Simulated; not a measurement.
# Ba2CaTeO6, revPBE: a self-consistent calculation at fixed positions

Program: an electronic-structure code (development build), plane waves with its own PAW datasets. The cell is a slab in vacuum. It was generated, and needn't be a real material.

## Input

Lengths are in Å, energies in eV and positions fractional. Keys for the starting density, mixing and convergence are left out.

```yaml
crystal:
  lattice:
    - [5.979554, 0.0, 0.0]
    - [2.838789, -5.281907, 0.0]
    - [0.0, 0.0, 20.5535183]
  atoms:
    - { symbol: Ba, position: [0.417848, 0.530906, 0.53032076] }
    - { symbol: Ba, position: [0.79747, 0.777446, 0.42520259] }
    - { symbol: Ca, position: [0.102706, 0.148069, 0.47086428] }
    - { symbol: Te, position: [0.75431, 0.810356, 0.5864455] }
    - { symbol: O, position: [0.936563, 0.526147, 0.53908009] }
    - { symbol: O, position: [0.337052, 0.287065, 0.4135545] }
    - { symbol: O, position: [0.26703, 0.79013, 0.41728581] }
    - { symbol: O, position: [0.936887, 0.958775, 0.53625648] }
    - { symbol: O, position: [0.45157, 0.984931, 0.53820279] }
    - { symbol: O, position: [0.772444, 0.312165, 0.41757928] }
kpoints:
  mp_grid: { grid: [4, 4, 1], shift: [0.0, 0.0, 0.0] }
magnetization:
  spin_polarized: false
scf:
  occupations: { method: fermi_dirac }
  lower_state_search: "off"
hamiltonian:
  pseudopotentials: { kind: paw }
  xc: revpbe
efield:
  axis: 3
  dipole_correction: true
  amplitude: 0.065
basis:
  ecutwfc: 420
```

## Result

- Free energy: -24131.0504 eV per cell, -2413.1050 eV per atom (its zero depends on the PAW datasets)
- Energy extrapolated to zero smearing: -24130.8996 eV per cell
- Valence electrons: 82
- k-points at the start of the run: 10
- Spin: not polarised

Electrons near each atom are the smooth valence density's integral over a sphere (radii in Å: Ba 1.40, Ca 1.40, Te 1.40, O 0.95). The spheres may overlap, only waves up to 11 Å⁻¹ are summed, and the values aren't ionic charges.

| Atom | Electrons |
|---|---|
| Ba 1 | 7.38 |
| Ba 2 | 7.35 |
| Ca 3 | 8.94 |
| Te 4 | 14.84 |
| O 5 | 5.78 |
| O 6 | 5.36 |
| O 7 | 5.44 |
| O 8 | 5.65 |
| O 9 | 5.70 |
| O 10 | 5.44 |

Long-wave Fourier components of the smooth valence density, as its integral over the cell times exp(-iG·r), in electrons:

| h k l | d, Å | Re | Im |
|---|---|---|---|
| 0 0 1 | 20.553 | -74.3 | -1.21 |
| 0 0 2 | 10.277 | 53.8 | 1.48 |
| 0 0 3 | 6.851 | -27.3 | -0.17 |
| 0 1 0 | 5.282 | 7.57 | 11.0 |
| 1 0 0 | 5.267 | 5.08 | 8.88 |
| 1 1 0 | 5.140 | -11.2 | 1.18 |
| 0 0 4 | 5.138 | 2.48 | -2.75 |
| 0 1 1 | 5.116 | -15.0 | -6.97 |
| 0 1 -1 | 5.116 | 1.10 | -11.4 |
| 1 0 1 | 5.102 | -12.3 | -7.26 |
| 1 0 -1 | 5.102 | 2.14 | -6.80 |
| 1 1 1 | 4.986 | 6.14 | -7.15 |
| 1 1 -1 | 4.986 | 12.8 | 6.58 |
| 0 1 2 | 4.698 | 18.9 | 0.96 |

This state isn't known to be the ground state.
